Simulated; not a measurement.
# Au6Ge2Sr2, PBE: a self-consistent calculation at fixed positions

Program: an electronic-structure code (development build), plane waves with its own PAW datasets. The cell is strained, with displaced atoms. It was generated, and needn't be a real material.

## Input

Lengths are in Å, energies in eV and positions fractional. Keys for the starting density, mixing and convergence are left out.

```yaml
crystal:
  lattice:
    - [6.275897, -0.02579, 0.024172]
    - [-0.02579, 6.239842, 0.025486]
    - [0.021315, 0.022474, 5.546165]
  atoms:
    - { symbol: Au, position: [0.994634, 0.499449, 0.504511] }
    - { symbol: Au, position: [0.000606, 0.993555, 0.508436] }
    - { symbol: Au, position: [0.497573, 0.004092, 0.494475] }
    - { symbol: Au, position: [0.493535, 0.492154, 0.487058] }
    - { symbol: Au, position: [0.226988, 0.232918, 0.810792] }
    - { symbol: Au, position: [0.752504, 0.753571, 0.175818] }
    - { symbol: Ge, position: [0.240107, 0.23977, 0.271942] }
    - { symbol: Ge, position: [0.748076, 0.748935, 0.744872] }
    - { symbol: Sr, position: [0.260266, 0.757919, 0.005434] }
    - { symbol: Sr, position: [0.746933, 0.252088, 0.01435] }
kpoints:
  mp_grid: { grid: [3, 3, 3], shift: [0.0, 0.5, 0.5] }
magnetization:
  spin_polarized: false
scf:
  occupations: { method: fermi_dirac }
  lower_state_search: "off"
hamiltonian:
  pseudopotentials: { kind: paw }
  xc: pbe
basis:
  ecutwfc: 420
```

## Result

- Free energy: -94579.0945 eV per cell, -9457.9095 eV per atom (its zero depends on the PAW datasets)
- Energy extrapolated to zero smearing: -94579.0001 eV per cell
- Valence electrons: 162
- k-points at the start of the run: 14
- Spin: not polarised

Electrons near each atom are the smooth valence density's integral over a sphere (radii in Å: Au 1.40, Ge 1.40, Sr 1.40). The spheres may overlap, only waves up to 11 Å⁻¹ are summed, and the values aren't ionic charges.

| Atom | Electrons |
|---|---|
| Au 1 | 17.89 |
| Au 2 | 17.95 |
| Au 3 | 17.89 |
| Au 4 | 17.87 |
| Au 5 | 17.96 |
| Au 6 | 17.97 |
| Ge 7 | 13.23 |
| Ge 8 | 13.20 |
| Sr 9 | 8.00 |
| Sr 10 | 7.99 |

Long-wave Fourier components of the smooth valence density, as its integral over the cell times exp(-iG·r), in electrons:

| h k l | d, Å | Re | Im |
|---|---|---|---|
| 1 0 0 | 6.276 | 2.67 | -0.22 |
| 0 1 0 | 6.239 | 3.21 | -0.52 |
| 0 0 1 | 5.546 | -38.8 | -0.84 |
| 1 -1 0 | 4.443 | 40.0 | -1.29 |
| 1 1 0 | 4.407 | -39.4 | -4.07 |
| 1 0 1 | 4.172 | 4.59 | 6.58 |
| 0 1 1 | 4.162 | 4.52 | 4.31 |
| 1 0 -1 | 4.140 | -4.03 | -1.11 |
| 0 1 -1 | 4.128 | -2.74 | 1.49 |
| 1 1 1 | 3.469 | 4.21 | -3.95 |
| 1 -1 -1 | 3.468 | -1.02 | 0.83 |
| 1 -1 1 | 3.467 | -1.92 | 2.69 |
| 1 1 -1 | 3.431 | -0.76 | -1.49 |
| 2 0 0 | 3.138 | -4.52 | -2.03 |

This state isn't known to be the ground state.
